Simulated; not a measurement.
# Tl2GeCdP4, PBE: a self-consistent calculation at fixed positions

Program: an electronic-structure code (development build), plane waves with its own PAW datasets. The cell is a crystal's, with a point defect. It was generated, and needn't be a real material.

## Input

Lengths are in Å, energies in eV and positions fractional. Keys for the starting density, mixing and convergence are left out.

```yaml
crystal:
  lattice:
    - [-3.771354, 3.717884, 3.146422]
    - [3.754392, -3.767416, 3.184996]
    - [3.882652, 3.878714, -3.205086]
  atoms:
    - { symbol: Tl, position: [0.446553, 0.959454, 0.466806] }
    - { symbol: Tl, position: [0.984717, 0.48028, 0.512762] }
    - { symbol: Ge, position: [0.511143, 0.531367, 0.006253] }
    - { symbol: Cd, position: [0.024249, 0.047872, 0.007131] }
    - { symbol: P, position: [0.986945, 0.013101, 0.388269] }
    - { symbol: P, position: [0.0711, 0.406885, 0.005983] }
    - { symbol: P, position: [0.601858, 0.585738, 0.623007] }
    - { symbol: P, position: [0.448775, 0.030646, 0.986572] }
kpoints:
  mp_grid: { grid: [4, 4, 4], shift: [0.5, 0.5, 0.5] }
magnetization:
  spin_polarized: false
scf:
  occupations: { method: fermi_dirac, width: 0.087 }
  lower_state_search: "off"
hamiltonian:
  pseudopotentials: { kind: paw }
  xc: pbe
total_charge: 1
basis:
  ecutwfc: 420
```

## Result

- Free energy: -38463.4667 eV per cell, -4807.9333 eV per atom (its zero depends on the PAW datasets)
- Energy extrapolated to zero smearing: -38463.3821 eV per cell
- Valence electrons: 79
- k-points at the start of the run: 32
- Spin: not polarised

Electrons near each atom are the smooth valence density's integral over a sphere (radii in Å: Tl 1.40, Ge 1.40, Cd 1.40, P 1.39). The spheres may overlap, only waves up to 11 Å⁻¹ are summed, and the values aren't ionic charges.

| Atom | Electrons |
|---|---|
| Tl 1 | 11.14 |
| Tl 2 | 11.16 |
| Ge 3 | 12.55 |
| Cd 4 | 19.09 |
| P 5 | 4.08 |
| P 6 | 4.56 |
| P 7 | 4.02 |
| P 8 | 3.94 |

Long-wave Fourier components of the smooth valence density, as its integral over the cell times exp(-iG·r), in electrons:

| h k l | d, Å | Re | Im |
|---|---|---|---|
| 0 0 1 | 5.464 | 10.8 | -2.21 |
| 1 -1 0 | 5.307 | 10.6 | 5.09 |
| 0 1 -1 | 4.900 | 5.86 | -0.62 |
| 1 0 -1 | 4.885 | 5.55 | -1.67 |
| 0 1 0 | 4.861 | 5.25 | -2.48 |
| 1 0 0 | 4.826 | 5.94 | -4.27 |
| 1 -1 -1 | 3.817 | 34.6 | 4.94 |
| 1 -1 1 | 3.797 | 35.9 | 4.88 |
| 1 1 -1 | 3.165 | 29.0 | -1.32 |
| 1 0 -2 | 3.045 | 2.97 | -2.58 |
| 0 1 -2 | 3.043 | 3.22 | -9.73 |
| 0 1 1 | 3.016 | 3.23 | -8.86 |
| 1 0 1 | 3.002 | 1.67 | -2.48 |
| 1 -2 1 | 2.983 | 2.54 | -0.37 |

This state isn't known to be the ground state.
